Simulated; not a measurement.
# AuSn, r2SCAN: a self-consistent calculation at fixed positions

Program: an electronic-structure code (development build), plane waves with its own PAW datasets. The cell is a known structure type with other elements put in, at an estimated volume. It was generated, and needn't be a real material.

## Input

Lengths are in Å, energies in eV and positions fractional. Keys for the starting density, mixing and convergence are left out.

```yaml
crystal:
  lattice:
    - [3.447066, 0.0, 0.0]
    - [0.0, 3.447066, 0.0]
    - [0.0, 0.0, 3.447066]
  atoms:
    - { symbol: Au, position: [0.0, 0.0, 0.0] }
    - { symbol: Sn, position: [0.5, 0.5, 0.5] }
kpoints:
  mp_grid: { grid: [5, 5, 5], shift: [0.0, 0.0, 0.0] }
magnetization:
  spin_polarized: false
scf:
  occupations: { method: fermi_dirac }
  lower_state_search: "off"
hamiltonian:
  pseudopotentials: { kind: paw }
  xc: r2scan
basis:
  ecutwfc: 500
```

## Result

- Free energy: -19201.8718 eV per cell, -9600.9359 eV per atom (its zero depends on the PAW datasets)
- Energy extrapolated to zero smearing: -19201.8463 eV per cell
- Valence electrons: 33
- k-points at the start of the run: 10
- Spin: not polarised

Electrons near each atom are the smooth valence density's integral over a sphere (radii in Å: Au 1.40, Sn 1.40). The spheres may overlap, only waves up to 11 Å⁻¹ are summed, and the values aren't ionic charges.

| Atom | Electrons |
|---|---|
| Au 1 | 17.89 |
| Sn 2 | 12.19 |

Long-wave Fourier components of the smooth valence density, as its integral over the cell times exp(-iG·r), in electrons:

| h k l | d, Å | Re | Im |
|---|---|---|---|
| 0 0 1 | 3.447 | 4.04 | 0.00 |
| 0 1 0 | 3.447 | 4.04 | 0.00 |
| 1 0 0 | 3.447 | 4.04 | 0.00 |
| 0 1 1 | 2.437 | 16.1 | 0.00 |
| 0 1 -1 | 2.437 | 16.1 | 0.00 |
| 1 0 1 | 2.437 | 16.1 | 0.00 |
| 1 0 -1 | 2.437 | 16.1 | 0.00 |
| 1 1 0 | 2.437 | 16.1 | 0.00 |
| 1 -1 0 | 2.437 | 16.1 | 0.00 |
| 1 1 1 | 1.990 | 1.78 | 0.00 |
| 1 1 -1 | 1.990 | 1.78 | 0.00 |
| 1 -1 1 | 1.990 | 1.78 | 0.00 |
| 1 -1 -1 | 1.990 | 1.78 | 0.00 |
| 0 0 2 | 1.724 | 9.48 | 0.00 |

This state isn't known to be the ground state.
